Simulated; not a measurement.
# BeK4As2, a composed functional: a self-consistent calculation at fixed positions

Program: an electronic-structure code (development build), plane waves with its own PAW datasets. The cell matches entry 8104384 of the Crystallography Open Database, at 0.997 times its volume per atom.

## Input

Lengths are in Å, energies in eV and positions fractional. Keys for the starting density, mixing and convergence are left out.

```yaml
crystal:
  lattice:
    - [2.837614, 4.914892, 0.0]
    - [-2.837614, 4.914892, 0.0]
    - [0.0, -3.276591, 8.591717]
  atoms:
    - { symbol: Be, position: [0.0, 0.0, 0.0] }
    - { symbol: K, position: [0.37615, 0.37615, 0.12845] }
    - { symbol: K, position: [0.62385, 0.62385, 0.87155] }
    - { symbol: As, position: [0.07985, 0.07985, 0.23955] }
    - { symbol: As, position: [0.92015, 0.92015, 0.76045] }
    - { symbol: K, position: [0.20833, 0.20833, 0.62499] }
    - { symbol: K, position: [0.79167, 0.79167, 0.37501] }
kpoints:
  mp_grid: { grid: [2, 2, 1], shift: [0, 0, 0] }
magnetization:
  spin_polarized: false
scf:
  occupations: { method: fermi_dirac }
hamiltonian:
  pseudopotentials: { kind: paw }
  xc:
    exchange: pbe
    correlation: pbe
    exx: { coeff: 0.384, omega: 0.147 }
basis:
  ecutwfc: 420
```

## Result

The hybrid ran on the mesh above. Its free energy and density were then corrected to a 4×4×2 mesh, by adding the change that a PBE run showed between the two meshes.

- Free energy: -15968.9164 eV per cell, -2281.2738 eV per atom (its zero depends on the PAW datasets)
- Valence electrons: 68
- k-points at the start of the run: 3
- Spin: not polarised

Electrons near each atom are the smooth valence density's integral over a sphere (radii in Å: Be 1.31, K 1.40, As 1.40). The spheres may overlap, only waves up to 11 Å⁻¹ are summed, and the values aren't ionic charges.

| Atom | Electrons |
|---|---|
| Be 1 | 2.09 |
| K 2 | 7.83 |
| K 3 | 7.83 |
| As 4 | 14.11 |
| As 5 | 14.11 |
| K 6 | 7.83 |
| K 7 | 7.83 |

Long-wave Fourier components of the smooth valence density, as its integral over the cell times exp(-iG·r), in electrons:

| h k l | d, Å | Re | Im |
|---|---|---|---|
| 0 0 1 | 8.592 | 3.37 | 0.00 |
| 1 1 -1 | 4.828 | 17.7 | 0.00 |
| 0 1 0 | 4.828 | 17.7 | 0.00 |
| 1 0 0 | 4.828 | 17.7 | 0.00 |
| 1 0 -1 | 4.592 | 3.39 | 0.00 |
| 1 1 0 | 4.592 | 3.40 | 0.00 |
| 0 1 -1 | 4.592 | 3.39 | 0.00 |
| 0 0 2 | 4.296 | -24.3 | 0.00 |
| 1 0 1 | 3.908 | -15.2 | 0.00 |
| 1 1 -2 | 3.908 | -15.2 | 0.00 |
| 0 1 1 | 3.908 | -15.2 | 0.00 |
| 0 1 -2 | 3.557 | 2.29 | 0.00 |
| 1 0 -2 | 3.557 | 2.29 | 0.00 |
| 1 1 1 | 3.557 | 2.29 | 0.00 |

This state isn't known to be the ground state.
